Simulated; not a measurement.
# Cu2Sc2O4, r2SCAN: a self-consistent calculation at fixed positions

Program: an electronic-structure code (development build), plane waves with its own PAW datasets. The cell matches entry 4000167 of the Crystallography Open Database, at 0.986 times its volume per atom.

## Input

Lengths are in Å, energies in eV and positions fractional. Keys for the starting density, mixing and convergence are left out.

```yaml
crystal:
  lattice:
    - [3.22748871, 0.0, 0.0]
    - [-1.61374435, 2.79508964, 0.0]
    - [0.0, 0.0, 11.37913251]
  atoms:
    - { symbol: Cu, position: [0.3333, 0.6667, 0.25] }
    - { symbol: Cu, position: [0.6666, 0.3333, 0.75] }
    - { symbol: Sc, position: [0.0, 0.0, 0.0] }
    - { symbol: Sc, position: [0.0, 0.0, 0.5] }
    - { symbol: O, position: [0.3333, 0.6667, 0.08994] }
    - { symbol: O, position: [0.6666, 0.3333, 0.58994] }
    - { symbol: O, position: [0.3333, 0.6667, 0.41006] }
    - { symbol: O, position: [0.6667, 0.3334, 0.91006] }
kpoints:
  mp_grid: { grid: [6, 6, 2], shift: [0.0, 0.0, 0.0] }
magnetization:
  spin_polarized: true
scf:
  occupations: { method: gaussian, width: 0.227 }
hamiltonian:
  pseudopotentials: { kind: paw }
  xc: r2scan
basis:
  ecutwfc: 500
```

## Result

- Free energy: -19828.3576 eV per cell, -2478.5447 eV per atom (its zero depends on the PAW datasets)
- Energy extrapolated to zero smearing: -19828.3576 eV per cell
- Valence electrons: 84
- k-points at the start of the run: 40
- Spin: collinear, with every site's spin moment under 0.01 μB

Electrons near each atom are the smooth valence density's integral over a sphere (radii in Å: Cu 1.40, Sc 1.40, O 0.95). The spheres may overlap, only waves up to 11 Å⁻¹ are summed, and the values aren't ionic charges.

| Atom | Electrons |
|---|---|
| Cu 1 | 19.07 |
| Cu 2 | 19.07 |
| Sc 3 | 9.88 |
| Sc 4 | 9.88 |
| O 5 | 5.81 |
| O 6 | 5.81 |
| O 7 | 5.81 |
| O 8 | 5.81 |

Long-wave Fourier components of the smooth valence density, as its integral over the cell times exp(-iG·r), in electrons:

| h k l | d, Å | Re | Im |
|---|---|---|---|
| 0 0 2 | 5.690 | -7.27 | 0.00 |
| 0 0 4 | 2.845 | 29.5 | 0.00 |
| 0 1 0 | 2.795 | -10.9 | 0.00 |
| 1 0 0 | 2.795 | -11.0 | -0.01 |
| 1 -1 0 | 2.795 | -11.0 | -0.01 |
| 0 1 1 | 2.714 | 31.8 | 0.00 |
| 0 1 -1 | 2.714 | -31.8 | 0.00 |
| 1 0 1 | 2.714 | -31.8 | -0.01 |
| 1 0 -1 | 2.714 | 31.8 | 0.01 |
| 1 -1 1 | 2.714 | 31.8 | 0.01 |
| 1 -1 -1 | 2.714 | -31.8 | -0.01 |
| 0 1 2 | 2.509 | 20.5 | 0.00 |
| 0 1 -2 | 2.509 | 20.5 | 0.00 |
| 1 0 2 | 2.509 | 20.5 | 0.01 |

This state isn't known to be the ground state.
